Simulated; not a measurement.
# BaMg2Si2, r2SCAN: a self-consistent calculation at fixed positions

Program: an electronic-structure code (development build), plane waves with its own PAW datasets. The cell is strained, with displaced atoms. It was generated, and needn't be a real material.

## Input

Lengths are in Å, energies in eV and positions fractional. Keys for the starting density, mixing and convergence are left out.

```yaml
crystal:
  lattice:
    - [0.020339, 4.577506, -0.017465]
    - [4.539141, 0.020339, 0.01477]
    - [2.262128, 2.31975, -5.4455]
  atoms:
    - { symbol: Ba, position: [0.053884, 0.013065, 0.981383] }
    - { symbol: Mg, position: [0.722431, 0.155378, 0.543614] }
    - { symbol: Mg, position: [0.228558, 0.696009, 0.502423] }
    - { symbol: Si, position: [0.452102, 0.329937, 0.28351] }
    - { symbol: Si, position: [0.664608, 0.688592, 0.794674] }
kpoints:
  mp_grid: { grid: [4, 4, 4], shift: [0.5, 0.5, 0.0] }
magnetization:
  spin_polarized: false
scf:
  occupations: { method: fermi_dirac, width: 0.0863 }
  lower_state_search: "off"
hamiltonian:
  pseudopotentials: { kind: paw }
  xc: r2scan
basis:
  ecutwfc: 500
```

## Result

- Free energy: -11094.8135 eV per cell, -2218.9627 eV per atom (its zero depends on the PAW datasets)
- Energy extrapolated to zero smearing: -11094.8060 eV per cell
- Valence electrons: 38
- k-points at the start of the run: 32
- Spin: not polarised

Electrons near each atom are the smooth valence density's integral over a sphere (radii in Å: Ba 1.40, Mg 1.40, Si 1.40). The spheres may overlap, only waves up to 11 Å⁻¹ are summed, and the values aren't ionic charges.

| Atom | Electrons |
|---|---|
| Ba 1 | 7.44 |
| Mg 2 | 9.43 |
| Mg 3 | 9.10 |
| Si 4 | 3.32 |
| Si 5 | 3.45 |

Long-wave Fourier components of the smooth valence density, as the integral over the cell of the density times exp(-iG·r), in electrons:

| h k l | d, Å | Re | Im |
|---|---|---|---|
| 0 0 1 | 5.444 | -10.1 | 3.29 |
| 1 0 1 | 4.231 | 1.28 | 0.43 |
| 1 0 0 | 4.208 | 1.62 | -0.60 |
| 0 1 0 | 4.199 | 5.49 | 0.61 |
| 0 1 1 | 4.180 | 1.61 | 1.44 |
| 1 1 1 | 3.237 | -7.39 | -9.53 |
| 1 -1 0 | 3.209 | -7.96 | 2.85 |
| 1 0 2 | 2.854 | 7.35 | -2.05 |
| 0 1 -1 | 2.844 | 2.06 | -2.39 |
| 1 0 -1 | 2.833 | 5.94 | -0.91 |
| 0 1 2 | 2.826 | 1.85 | -0.32 |
| 1 1 2 | 2.784 | 16.0 | 3.55 |
| 1 1 0 | 2.782 | 13.2 | 6.90 |
| 1 -1 1 | 2.776 | 14.1 | -5.85 |

This state isn't known to be the ground state.
